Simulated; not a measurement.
# FeHf, r2SCAN: a self-consistent calculation at fixed positions

Program: an electronic-structure code (development build), plane waves with its own PAW datasets. The cell is a known structure type with other elements put in, then strained and with its atoms displaced. It was generated, and needn't be a real material.

## Input

Lengths are in Å, energies in eV and positions fractional. Keys for the starting density, mixing and convergence are left out.

```yaml
crystal:
  lattice:
    - [3.150923, -0.109852, 0.0628]
    - [-0.109852, 3.084209, 0.01956]
    - [0.0628, 0.01956, 3.101924]
  atoms:
    - { symbol: Fe, position: [0.485367, 0.510143, 0.525979] }
    - { symbol: Hf, position: [0.036284, 0.959958, 0.988212] }
kpoints:
  mp_grid: { grid: [6, 6, 6], shift: [0.5, 0.0, 0.0] }
magnetization:
  spin_polarized: false
scf:
  occupations: { method: fermi_dirac }
  lower_state_search: "off"
hamiltonian:
  pseudopotentials: { kind: paw }
  xc: r2scan
basis:
  ecutwfc: 500
```

## Result

- Free energy: -20218.9467 eV per cell, -10109.4734 eV per atom (its zero depends on the PAW datasets)
- Energy extrapolated to zero smearing: -20218.9340 eV per cell
- Valence electrons: 42
- k-points at the start of the run: 108
- Spin: not polarised

Electrons near each atom are the smooth valence density's integral over a sphere (radii in Å: Fe 1.40, Hf 1.40). The spheres may overlap, only waves up to 11 Å⁻¹ are summed, and the values aren't ionic charges.

| Atom | Electrons |
|---|---|
| Fe 1 | 16.09 |
| Hf 2 | 24.29 |

Long-wave Fourier components of the smooth valence density, as its integral over the cell times exp(-iG·r), in electrons:

| h k l | d, Å | Re | Im |
|---|---|---|---|
| 1 0 0 | 3.143 | 5.71 | -5.17 |
| 0 0 1 | 3.100 | 6.17 | 3.25 |
| 0 1 0 | 3.078 | 5.50 | 5.18 |
| 1 -1 0 | 2.281 | 21.7 | -4.96 |
| 1 0 1 | 2.253 | 22.9 | -2.78 |
| 0 1 1 | 2.200 | 21.6 | 2.23 |
| 0 1 -1 | 2.168 | 22.0 | 3.24 |
| 1 0 -1 | 2.163 | 21.3 | -1.64 |
| 1 1 0 | 2.125 | 21.8 | 0.56 |
| 1 -1 1 | 1.854 | 2.50 | -4.30 |
| 1 -1 -1 | 1.821 | 2.07 | -8.04 |
| 1 1 1 | 1.785 | 3.17 | 2.01 |
| 1 1 -1 | 1.723 | 3.05 | -1.83 |
| 2 0 0 | 1.571 | 13.9 | -2.61 |

This state isn't known to be the ground state.
